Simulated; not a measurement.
# Pd4F11, PBE +U: a self-consistent calculation at fixed positions

Program: an electronic-structure code (development build), plane waves with its own PAW datasets. The cell is a crystal's, with a point defect. It was generated, and needn't be a real material.

## Input

Lengths are in Å, energies in eV and positions fractional. Keys for the starting density, mixing and convergence are left out.

```yaml
crystal:
  lattice:
    - [5.172017, 2.99612, -4.706819]
    - [-2.660036, 4.539343, -0.054285]
    - [2.549637, 1.394004, 4.597636]
  atoms:
    - { symbol: Pd, position: [0.977415, 0.960524, 0.999949], spin: 1.0 }
    - { symbol: Pd, position: [0.482237, 0.504958, 0.498527], spin: 1.0 }
    - { symbol: Pd, position: [0.974361, 0.5072, 0.488437], spin: -1.0 }
    - { symbol: Pd, position: [0.474206, 0.988549, 0.006692], spin: -1.0 }
    - { symbol: F, position: [0.043399, 0.700697, 0.805365] }
    - { symbol: F, position: [0.544716, 0.195568, 0.299176] }
    - { symbol: F, position: [0.238822, 0.131909, 0.993355] }
    - { symbol: F, position: [0.766849, 0.622327, 0.504472] }
    - { symbol: F, position: [0.428361, 0.689396, 0.197643] }
    - { symbol: F, position: [0.945835, 0.189585, 0.713731] }
    - { symbol: F, position: [0.442347, 0.832694, 0.664303] }
    - { symbol: F, position: [0.94291, 0.310616, 0.217597] }
    - { symbol: F, position: [0.762883, 0.923887, 0.006712] }
    - { symbol: F, position: [0.066002, 0.802285, 0.289116] }
    - { symbol: F, position: [0.567541, 0.324726, 0.812626] }
kpoints:
  mp_grid: { grid: [3, 4, 4], shift: [0.0, 0.0, 0.5] }
magnetization:
  spin_polarized: true
scf:
  occupations: { method: fermi_dirac }
hamiltonian:
  pseudopotentials: { kind: paw }
  xc: pbe
  hubbard:
    sites: [{ species: Pd, l: d, u_eff: 3.2 }]
    projectors: all-electron-ortho-atomic
basis:
  ecutwfc: 420
```

## Result

- Free energy: -36760.1752 eV per cell, -2450.6783 eV per atom (its zero depends on the PAW datasets)
- Energy extrapolated to zero smearing: -36760.1277 eV per cell
- Valence electrons: 149
- k-points at the start of the run: 24
- Spin: collinear
- Total spin moment of the cell: about -1.5 μB

Electrons near each atom are the smooth valence density's integral over a sphere (radii in Å: Pd 1.40, F 0.96). The spheres may overlap, only waves up to 11 Å⁻¹ are summed, and the values aren't ionic charges. The spin moments are the program's own, from other spheres that don't overlap.

| Atom | Electrons | Spin moment, μB |
|---|---|---|
| Pd 1 | 18.66 | 0.22 |
| Pd 2 | 17.42 | -0.04 |
| Pd 3 | 18.26 | -0.34 |
| Pd 4 | 17.44 | -0.79 |
| F 5 | 6.79 | 0.06 |
| F 6 | 6.71 | 0.00 |
| F 7 | 6.68 | -0.12 |
| F 8 | 6.83 | -0.03 |
| F 9 | 6.75 | -0.04 |
| F 10 | 6.68 | -0.03 |
| F 11 | 6.69 | -0.01 |
| F 12 | 6.78 | -0.01 |
| F 13 | 6.92 | 0.00 |
| F 14 | 6.74 | -0.07 |
| F 15 | 6.64 | -0.04 |

Long-wave Fourier components of the smooth valence density, as its integral over the cell times exp(-iG·r), in electrons:

| h k l | d, Å | Re | Im |
|---|---|---|---|
| 1 0 0 | 7.567 | 1.87 | 6.60 |
| 0 0 1 | 5.408 | 6.21 | -2.62 |
| 0 1 0 | 5.260 | 5.04 | 8.55 |
| 1 0 -1 | 4.632 | 3.68 | -7.23 |
| 1 -1 0 | 4.319 | -4.31 | -8.83 |
| 1 1 0 | 4.319 | 4.13 | -1.57 |
| 1 0 1 | 4.199 | 0.07 | -5.83 |
| 0 1 -1 | 3.818 | 59.3 | -4.59 |
| 2 0 0 | 3.784 | 68.4 | 17.6 |
| 0 1 1 | 3.725 | 60.3 | -1.86 |
| 1 1 -1 | 3.513 | -1.83 | 8.53 |
| 1 -1 -1 | 3.441 | 4.30 | -0.32 |
| 1 -1 1 | 3.313 | 6.02 | 5.59 |
| 2 0 -1 | 3.263 | -7.82 | -0.25 |

This state isn't known to be the ground state.
